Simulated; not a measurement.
# O6Sr4Cu2, r2SCAN +U: a self-consistent calculation at fixed positions

Program: an electronic-structure code (development build), plane waves with its own PAW datasets. The cell matches entry 1530992 of the Crystallography Open Database, at 1.044 times its volume per atom.

## Input

Lengths are in Å, energies in eV and positions fractional. Keys for the starting density, mixing and convergence are left out.

```yaml
crystal:
  lattice:
    - [-12.90195343, 3.97307074, 3.55434547]
    - [6.45097671, -1.98653537, 1.77717273]
    - [6.45097671, 1.98653537, -1.77717273]
  atoms:
    - { symbol: O, position: [0.0, 0.0, 0.0] }
    - { symbol: O, position: [0.5, 0.0, 0.0] }
    - { symbol: Sr, position: [0.25, 0.3521, 0.8521] }
    - { symbol: Sr, position: [0.75, 0.3521, 0.8521] }
    - { symbol: Sr, position: [0.25, 0.6479, 0.1479] }
    - { symbol: Sr, position: [0.75, 0.6479, 0.1479] }
    - { symbol: Cu, position: [0.25, 0.0, 0.5] }
    - { symbol: Cu, position: [0.75, 0.0, 0.5] }
    - { symbol: O, position: [0.25, 0.1547, 0.6547] }
    - { symbol: O, position: [0.75, 0.1547, 0.6547] }
    - { symbol: O, position: [0.25, 0.8453, 0.3453] }
    - { symbol: O, position: [0.75, 0.8453, 0.3453] }
kpoints:
  mp_grid: { grid: [4, 5, 5], shift: [0.0, 0.0, 0.5] }
magnetization:
  spin_polarized: true
scf:
  occupations: { method: fermi_dirac, width: 0.1246 }
hamiltonian:
  pseudopotentials: { kind: paw }
  xc: r2scan
  hubbard:
    projectors: all-electron-ortho-atomic
    sites: [{ species: Cu, l: d, u_eff: 1.05 }]
basis:
  ecutwfc: 500
```

## Result

- Free energy: -30906.1085 eV per cell, -2575.5090 eV per atom (its zero depends on the PAW datasets)
- Energy extrapolated to zero smearing: -30906.1066 eV per cell
- Valence electrons: 114
- k-points at the start of the run: 51 (the crystal's symmetry wasn't imposed)
- Spin: collinear
- Total spin moment of the cell: about 0.0 μB

Electrons near each atom are the smooth valence density's integral over a sphere (radii in Å: O 0.95, Sr 1.40, Cu 1.40). The spheres may overlap, only waves up to 11 Å⁻¹ are summed, and the values aren't ionic charges. The spin moments are the program's own, from other spheres that don't overlap.

| Atom | Electrons | Spin moment, μB |
|---|---|---|
| O 1 | 5.68 | 0.00 |
| O 2 | 5.68 | 0.00 |
| Sr 3 | 8.09 | 0.00 |
| Sr 4 | 8.09 | 0.00 |
| Sr 5 | 8.09 | 0.00 |
| Sr 6 | 8.09 | 0.00 |
| Cu 7 | 18.89 | 0.50 |
| Cu 8 | 18.89 | -0.50 |
| O 9 | 5.64 | 0.07 |
| O 10 | 5.64 | -0.07 |
| O 11 | 5.64 | 0.07 |
| O 12 | 5.64 | -0.07 |

Long-wave Fourier components of the smooth valence density, as its integral over the cell times exp(-iG·r), in electrons:

| h k l | d, Å | Re | Im |
|---|---|---|---|
| 2 -1 -1 | 6.451 | 29.2 | 0.00 |
| 2 -1 0 | 3.797 | -18.7 | 0.00 |
| 0 0 1 | 3.797 | -18.7 | 0.00 |
| 2 0 -1 | 3.427 | 38.6 | 0.00 |
| 0 1 0 | 3.427 | 38.6 | 0.00 |
| 4 -2 -2 | 3.225 | 8.03 | 0.00 |
| 4 -2 -1 | 2.918 | -18.9 | 0.00 |
| 2 -1 -2 | 2.918 | -18.9 | 0.00 |
| 4 -1 -2 | 2.740 | 35.1 | 0.00 |
| 2 -2 -1 | 2.740 | 35.1 | 0.00 |
| 2 0 0 | 2.649 | -51.5 | 0.00 |
| 0 1 -1 | 2.649 | -51.5 | 0.00 |
| 4 -1 -1 | 2.450 | -8.65 | 0.00 |
| 0 1 1 | 2.450 | -8.65 | 0.00 |

This state isn't known to be the ground state.
